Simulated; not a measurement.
# Sn2Ni2Co2, PBE: a self-consistent calculation at fixed positions

Program: an electronic-structure code (development build), plane waves with its own PAW datasets. The cell matches entry 1524150 of the Crystallography Open Database, at 0.996 times its volume per atom.

## Input

Lengths are in Å, energies in eV and positions fractional. Keys for the starting density, mixing and convergence are left out.

```yaml
crystal:
  lattice:
    - [2.057076, 3.562955, 0.0]
    - [-2.057076, 3.562955, 0.0]
    - [0.0, 0.0, 5.200607]
  atoms:
    - { symbol: Sn, position: [0.3333, 0.3334, 0.25] }
    - { symbol: Sn, position: [0.6666, 0.6667, 0.75] }
    - { symbol: Ni, position: [0.3333, 0.3334, 0.75] }
    - { symbol: Ni, position: [0.6666, 0.6667, 0.25] }
    - { symbol: Co, position: [0.0, 0.0, 0.0] }
    - { symbol: Co, position: [0.0, 0.0, 0.5] }
kpoints:
  mp_grid: { grid: [5, 5, 4], shift: [0.0, 0.0, 0.0] }
magnetization:
  spin_polarized: false
scf:
  occupations: { method: fermi_dirac }
  lower_state_search: "off"
hamiltonian:
  pseudopotentials: { kind: paw }
  xc: pbe
basis:
  ecutwfc: 420
```

## Result

- Free energy: -33979.7974 eV per cell, -5663.2996 eV per atom (its zero depends on the PAW datasets)
- Energy extrapolated to zero smearing: -33979.7155 eV per cell
- Valence electrons: 98
- k-points at the start of the run: 27
- Spin: not polarised

Electrons near each atom are the smooth valence density's integral over a sphere (radii in Å: Sn 1.40, Ni 1.38, Co 1.39). The spheres may overlap, only waves up to 11 Å⁻¹ are summed, and the values aren't ionic charges.

| Atom | Electrons |
|---|---|
| Sn 1 | 12.76 |
| Sn 2 | 12.76 |
| Ni 3 | 18.15 |
| Ni 4 | 18.15 |
| Co 5 | 16.87 |
| Co 6 | 16.87 |

Long-wave Fourier components of the smooth valence density, as its integral over the cell times exp(-iG·r), in electrons:

| h k l | d, Å | Re | Im |
|---|---|---|---|
| 0 1 0 | 3.563 | 3.34 | 0.01 |
| 1 0 0 | 3.563 | 3.34 | -0.01 |
| 1 1 0 | 3.563 | 3.35 | 0.00 |
| 0 1 1 | 2.939 | 9.55 | 0.00 |
| 0 1 -1 | 2.939 | -9.55 | 0.00 |
| 1 0 1 | 2.939 | 9.55 | 0.00 |
| 1 0 -1 | 2.939 | -9.55 | 0.00 |
| 1 1 1 | 2.939 | -9.55 | 0.00 |
| 1 1 -1 | 2.939 | 9.55 | 0.00 |
| 0 0 2 | 2.600 | -16.3 | 0.00 |
| 0 1 2 | 2.100 | 36.4 | -0.01 |
| 0 1 -2 | 2.100 | 36.4 | -0.01 |
| 1 0 2 | 2.100 | 36.4 | 0.01 |
| 1 0 -2 | 2.100 | 36.4 | 0.01 |

This state isn't known to be the ground state.
